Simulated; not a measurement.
# MnFe2Si, LDA: a self-consistent calculation at fixed positions

Program: an electronic-structure code (development build), plane waves with its own PAW datasets. The cell is a known structure type with other elements put in, at an estimated volume, with no exact symmetry. It was generated, and needn't be a real material.

## Input

Lengths are in Å, energies in eV and positions fractional. Keys for the starting density, mixing and convergence are left out.

```yaml
crystal:
  lattice:
    - [-0.006517, 2.845853, 2.845553]
    - [2.839938, -0.001944, 2.84098]
    - [2.835327, 2.836669, 0.002667]
  atoms:
    - { symbol: Mn, position: [0.031986, 0.947376, 0.983003], spin: 4.14, spin_axis: [-0.02686, 0.9616, 0.27313] }
    - { symbol: Fe, position: [0.299279, 0.22589, 0.227941], spin: 3.68, spin_axis: [0.12774, -0.89022, 0.43726] }
    - { symbol: Fe, position: [0.656017, 0.77421, 0.782111], spin: 3.68, spin_axis: [-0.69823, 0.71347, -0.05857] }
    - { symbol: Si, position: [0.458005, 0.430798, 0.534638] }
kpoints:
  mp_grid: { grid: [6, 6, 6], shift: [0.0, 0.0, 0.0] }
magnetization:
  noncollinear: true
  spin_orbit: false
scf:
  occupations: { method: fermi_dirac, width: 0.1339 }
hamiltonian:
  pseudopotentials: { kind: paw }
  xc: lda
basis:
  ecutwfc: 420
```

## Result

The moments were held by a constraint that the input above leaves out: spin_locking {"lock_directions": true}.

- Free energy: -13290.0532 eV per cell, -3322.5133 eV per atom (its zero depends on the PAW datasets)
- Energy extrapolated to zero smearing: -13289.9096 eV per cell
- Valence electrons: 51
- k-points at the start of the run: 216
- Spin: spinor wavefunctions
- Total spin moment of the cell: about (-0.2, 2.4, 0.6) μB

Electrons near each atom are the smooth valence density's integral over a sphere (radii in Å: Mn 1.40, Fe 1.40, Si 1.40). The spheres may overlap, only waves up to 11 Å⁻¹ are summed, and the values aren't ionic charges. The spin moments are the program's own, under a smooth weight round each atom that overlaps its neighbours', so an atom can show some of a neighbour's spin and they needn't add up to the total.

| Atom | Electrons | Spin moment (x, y, z), μB |
|---|---|---|
| Mn 1 | 15.16 | -0.06, 2.00, 0.57 |
| Fe 2 | 16.34 | 0.00, 0.04, 0.01 |
| Fe 3 | 16.50 | -0.18, 0.25, 0.01 |
| Si 4 | 4.02 | 0.00, 0.03, 0.01 |

Long-wave Fourier components of the smooth valence density, as the integral over the cell of the density times exp(-iG·r), in electrons:

| h k l | d, Å | Re | Im |
|---|---|---|---|
| 1 0 0 | 3.289 | -1.06 | -4.06 |
| 0 1 0 | 3.282 | 12.8 | 2.95 |
| 1 1 1 | 3.279 | 12.6 | 2.25 |
| 0 0 1 | 3.275 | 13.7 | 1.35 |
| 1 0 1 | 2.842 | -10.3 | -3.27 |
| 1 1 0 | 2.842 | -10.4 | -1.00 |
| 0 1 1 | 2.841 | -11.1 | 5.23 |
| 1 -1 0 | 2.013 | 20.2 | -1.87 |
| 2 1 1 | 2.012 | 21.1 | 3.78 |
| 1 0 -1 | 2.010 | 20.6 | 0.11 |
| 1 2 1 | 2.009 | 23.0 | 5.83 |
| 0 1 -1 | 2.007 | 24.1 | 2.19 |
| 1 1 2 | 2.005 | 23.8 | 3.81 |
| 2 0 1 | 1.717 | 15.2 | 0.56 |
